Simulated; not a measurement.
# CaZn2Se2, PBE: a self-consistent calculation at fixed positions

Program: an electronic-structure code (development build), plane waves with its own PAW datasets. The cell is a known structure type with other elements put in, at an estimated volume. It was generated, and needn't be a real material.

## Input

Lengths are in Å, energies in eV and positions fractional. Keys for the starting density, mixing and convergence are left out.

```yaml
crystal:
  lattice:
    - [2.237067, 3.874714, 0.0]
    - [-2.237067, 3.874714, 0.0]
    - [0.0, 0.0, 7.350363]
  atoms:
    - { symbol: Ca, position: [0.0, 0.0, 0.0] }
    - { symbol: Zn, position: [0.3333, 0.3334, 0.6342] }
    - { symbol: Zn, position: [0.6667, 0.6666, 0.3658] }
    - { symbol: Se, position: [0.3333, 0.3334, 0.2507] }
    - { symbol: Se, position: [0.6667, 0.6666, 0.7493] }
kpoints:
  mp_grid: { grid: [5, 5, 3], shift: [0.0, 0.0, 0.0] }
magnetization:
  spin_polarized: false
scf:
  occupations: { method: cold, width: 0.0426 }
  lower_state_search: "off"
hamiltonian:
  pseudopotentials: { kind: paw }
  xc: pbe
basis:
  ecutwfc: 420
```

## Result

- Free energy: -19395.8383 eV per cell, -3879.1677 eV per atom (its zero depends on the PAW datasets)
- Energy extrapolated to zero smearing: -19395.8376 eV per cell
- Valence electrons: 66
- k-points at the start of the run: 24
- Spin: not polarised

Electrons near each atom are the smooth valence density's integral over a sphere (radii in Å: Ca 1.40, Zn 1.40, Se 1.40). The spheres may overlap, only waves up to 11 Å⁻¹ are summed, and the values aren't ionic charges.

| Atom | Electrons |
|---|---|
| Ca 1 | 8.37 |
| Zn 2 | 11.02 |
| Zn 3 | 11.02 |
| Se 4 | 14.97 |
| Se 5 | 14.97 |

Long-wave Fourier components of the smooth valence density, as its integral over the cell times exp(-iG·r), in electrons:

| h k l | d, Å | Re | Im |
|---|---|---|---|
| 0 0 1 | 7.350 | -6.24 | 0.00 |
| 1 0 0 | 3.875 | -15.3 | 0.00 |
| 1 1 0 | 3.875 | -15.3 | 0.00 |
| 0 1 0 | 3.875 | -15.4 | 0.00 |
| 0 0 2 | 3.675 | -20.2 | 0.00 |
| 1 0 1 | 3.428 | 3.39 | 0.00 |
| 1 0 -1 | 3.428 | 20.9 | 0.00 |
| 1 1 1 | 3.428 | 20.9 | 0.00 |
| 1 1 -1 | 3.428 | 3.39 | 0.00 |
| 0 1 1 | 3.428 | 3.40 | 0.00 |
| 0 1 -1 | 3.428 | 20.9 | 0.00 |
| 1 0 2 | 2.667 | 2.59 | 0.00 |
| 1 0 -2 | 2.667 | 29.3 | 0.00 |
| 1 1 2 | 2.667 | 29.3 | 0.00 |

This state isn't known to be the ground state.
